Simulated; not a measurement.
# ReDySi, PBE: a self-consistent calculation at fixed positions

Program: an electronic-structure code (development build), plane waves with its own PAW datasets. The cell is a known structure type with other elements put in, then strained and with its atoms displaced. It was generated, and needn't be a real material.

## Input

Lengths are in Å, energies in eV and positions fractional. Keys for the starting density, mixing and convergence are left out.

```yaml
crystal:
  lattice:
    - [0.021291, 3.301177, 3.366925]
    - [3.045861, 0.065321, 3.322894]
    - [3.104728, 3.316014, 0.006455]
  atoms:
    - { symbol: Re, position: [0.011022, 0.998087, 0.012721] }
    - { symbol: Dy, position: [0.487032, 0.453078, 0.539567] }
    - { symbol: Si, position: [0.25228, 0.245677, 0.247964] }
kpoints:
  mp_grid: { grid: [5, 5, 5], shift: [0.5, 0.5, 0.5] }
magnetization:
  spin_polarized: false
scf:
  occupations: { method: fermi_dirac }
  lower_state_search: "off"
hamiltonian:
  pseudopotentials: { kind: paw }
  xc: pbe
basis:
  ecutwfc: 420
```

## Result

- Free energy: -22104.7747 eV per cell, -7368.2582 eV per atom (its zero depends on the PAW datasets)
- Energy extrapolated to zero smearing: -22104.4029 eV per cell
- Valence electrons: 39
- k-points at the start of the run: 63
- Spin: not polarised

Electrons near each atom are the smooth valence density's integral over a sphere (radii in Å: Re 1.40, Dy 1.40, Si 1.40). The spheres may overlap, only waves up to 11 Å⁻¹ are summed, and the values aren't ionic charges.

| Atom | Electrons |
|---|---|
| Re 1 | 13.33 |
| Dy 2 | 18.01 |
| Si 3 | 3.40 |

Long-wave Fourier components of the smooth valence density, as its integral over the cell times exp(-iG·r), in electrons:

| h k l | d, Å | Re | Im |
|---|---|---|---|
| 1 1 1 | 3.754 | -4.50 | -1.50 |
| 0 0 1 | 3.748 | -4.03 | 1.03 |
| 1 0 0 | 3.719 | -4.50 | -3.62 |
| 0 1 0 | 3.654 | -3.84 | -5.74 |
| 1 1 0 | 3.341 | 20.3 | 4.47 |
| 1 0 1 | 3.275 | 20.7 | -3.58 |
| 0 1 1 | 3.064 | 20.0 | -0.03 |
| 2 1 1 | 2.357 | 16.3 | 0.92 |
| 0 1 -1 | 2.321 | 14.8 | 5.81 |
| 1 0 -1 | 2.272 | 15.3 | 3.27 |
| 1 1 2 | 2.266 | 15.5 | -2.39 |
| 1 2 1 | 2.245 | 14.7 | 3.36 |
| 1 -1 0 | 2.209 | 15.1 | -2.50 |
| 2 1 0 | 2.005 | -3.25 | -4.48 |

This state isn't known to be the ground state.
